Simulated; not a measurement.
# Cr2O8V2, r2SCAN: a self-consistent calculation at fixed positions

Program: an electronic-structure code (development build), plane waves with its own PAW datasets. The cell matches entry 1537316 of the Crystallography Open Database, at 1.001 times its volume per atom.

## Input

Lengths are in Å, energies in eV and positions fractional. Keys for the starting density, mixing and convergence are left out.

```yaml
crystal:
  lattice:
    - [2.78486085, 4.10526902, 0.0]
    - [2.78486085, -4.10526902, 0.0]
    - [0.0, 0.0, -5.97884818]
  atoms:
    - { symbol: Cr, position: [0.0, 0.0, 0.0] }
    - { symbol: Cr, position: [0.0, 0.0, 0.5] }
    - { symbol: O, position: [0.241, 0.759, 0.974] }
    - { symbol: O, position: [0.759, 0.241, 0.474] }
    - { symbol: O, position: [0.759, 0.241, 0.026] }
    - { symbol: O, position: [0.241, 0.759, 0.526] }
    - { symbol: O, position: [0.726, 0.776, 0.75] }
    - { symbol: O, position: [0.274, 0.224, 0.25] }
    - { symbol: O, position: [0.776, 0.726, 0.25] }
    - { symbol: O, position: [0.224, 0.274, 0.75] }
    - { symbol: V, position: [0.355, 0.645, 0.75] }
    - { symbol: V, position: [0.645, 0.355, 0.25] }
kpoints:
  mp_grid: { grid: [4, 4, 3], shift: [0.5, 0.5, 0.5] }
magnetization:
  spin_polarized: false
scf:
  occupations: { method: fermi_dirac, width: 0.1048 }
  lower_state_search: "off"
hamiltonian:
  pseudopotentials: { kind: paw }
  xc: r2scan
basis:
  ecutwfc: 500
```

## Result

- Free energy: -17152.0745 eV per cell, -1429.3395 eV per atom (its zero depends on the PAW datasets)
- Energy extrapolated to zero smearing: -17151.8332 eV per cell
- Valence electrons: 102
- k-points at the start of the run: 12
- Spin: not polarised

Electrons near each atom are the smooth valence density's integral over a sphere (radii in Å: Cr 1.40, O 0.95, V 1.40). The spheres may overlap, only waves up to 11 Å⁻¹ are summed, and the values aren't ionic charges.

| Atom | Electrons |
|---|---|
| Cr 1 | 13.69 |
| Cr 2 | 13.69 |
| O 3 | 5.80 |
| O 4 | 5.80 |
| O 5 | 5.80 |
| O 6 | 5.80 |
| O 7 | 5.80 |
| O 8 | 5.80 |
| O 9 | 5.80 |
| O 10 | 5.80 |
| V 11 | 15.39 |
| V 12 | 15.39 |

Long-wave Fourier components of the smooth valence density, as its integral over the cell times exp(-iG·r), in electrons:

| h k l | d, Å | Re | Im |
|---|---|---|---|
| 0 1 0 | 4.609 | 11.4 | 0.00 |
| 1 0 0 | 4.609 | 11.4 | 0.00 |
| 1 -1 0 | 4.105 | 15.8 | 0.00 |
| 0 1 1 | 3.650 | -17.7 | 0.00 |
| 0 1 -1 | 3.650 | 17.7 | 0.00 |
| 1 0 1 | 3.650 | 17.7 | 0.00 |
| 1 0 -1 | 3.650 | -17.7 | 0.00 |
| 1 -1 1 | 3.384 | -22.5 | 0.00 |
| 1 -1 -1 | 3.384 | 22.5 | 0.00 |
| 0 0 2 | 2.989 | 1.02 | 0.00 |
| 1 1 0 | 2.785 | 32.9 | 0.00 |
| 0 1 2 | 2.508 | 25.8 | 0.00 |
| 0 1 -2 | 2.508 | 25.8 | 0.00 |
| 1 0 2 | 2.508 | 25.8 | 0.00 |

This state isn't known to be the ground state.
